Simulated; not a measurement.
# BaAg5, r2SCAN: a self-consistent calculation at fixed positions

Program: an electronic-structure code (development build), plane waves with its own PAW datasets. The cell is disordered. It was generated, and needn't be a real material.

## Input

Lengths are in Å, energies in eV and positions fractional. Keys for the starting density, mixing and convergence are left out.

```yaml
crystal:
  lattice:
    - [4.767383, -0.59631, -0.223208]
    - [0.22565, 5.912683, -1.047892]
    - [0.364704, -0.922322, 5.368832]
  atoms:
    - { symbol: Ba, position: [0.129517, 0.764248, 0.405651] }
    - { symbol: Ag, position: [0.641036, 0.624193, 0.754514] }
    - { symbol: Ag, position: [0.118817, 0.415556, 0.814952] }
    - { symbol: Ag, position: [0.621595, 0.138698, 0.692723] }
    - { symbol: Ag, position: [0.950967, 0.081067, 0.071356] }
    - { symbol: Ag, position: [0.460137, 0.285658, 0.290877] }
kpoints:
  mp_grid: { grid: [4, 3, 4], shift: [0.5, 0.5, 0.0] }
magnetization:
  spin_polarized: false
scf:
  occupations: { method: fermi_dirac, width: 0.083 }
  lower_state_search: "off"
hamiltonian:
  pseudopotentials: { kind: paw }
  xc: r2scan
basis:
  ecutwfc: 500
```

## Result

- Free energy: -43983.9080 eV per cell, -7330.6513 eV per atom (its zero depends on the PAW datasets)
- Energy extrapolated to zero smearing: -43983.8836 eV per cell
- Valence electrons: 105
- k-points at the start of the run: 24
- Spin: not polarised

Electrons near each atom are the smooth valence density's integral over a sphere (radii in Å: Ba 1.40, Ag 1.40). The spheres may overlap, only waves up to 11 Å⁻¹ are summed, and the values aren't ionic charges.

| Atom | Electrons |
|---|---|
| Ba 1 | 7.37 |
| Ag 2 | 18.07 |
| Ag 3 | 18.08 |
| Ag 4 | 18.07 |
| Ag 5 | 18.05 |
| Ag 6 | 18.06 |

Long-wave Fourier components of the smooth valence density, as the integral over the cell of the density times exp(-iG·r), in electrons:

| h k l | d, Å | Re | Im |
|---|---|---|---|
| 0 1 0 | 5.649 | -4.03 | -27.1 |
| 0 0 1 | 5.143 | 6.38 | 20.2 |
| 1 0 0 | 4.795 | -5.94 | 9.03 |
| 0 1 -1 | 4.652 | 11.1 | 10.6 |
| 1 -1 0 | 3.782 | 9.21 | 4.93 |
| 1 1 0 | 3.541 | 2.63 | 17.1 |
| 1 0 1 | 3.537 | 5.92 | -2.80 |
| 1 0 -1 | 3.478 | 34.7 | 3.62 |
| 1 -1 1 | 3.463 | -5.73 | 9.14 |
| 0 1 1 | 3.295 | -3.86 | -19.2 |
| 1 1 -1 | 3.228 | -7.44 | 7.72 |
| 0 2 -1 | 2.920 | -0.32 | -16.5 |
| 0 2 0 | 2.824 | -3.53 | -17.9 |
| 1 -1 -1 | 2.752 | 26.1 | 27.1 |

This state isn't known to be the ground state.
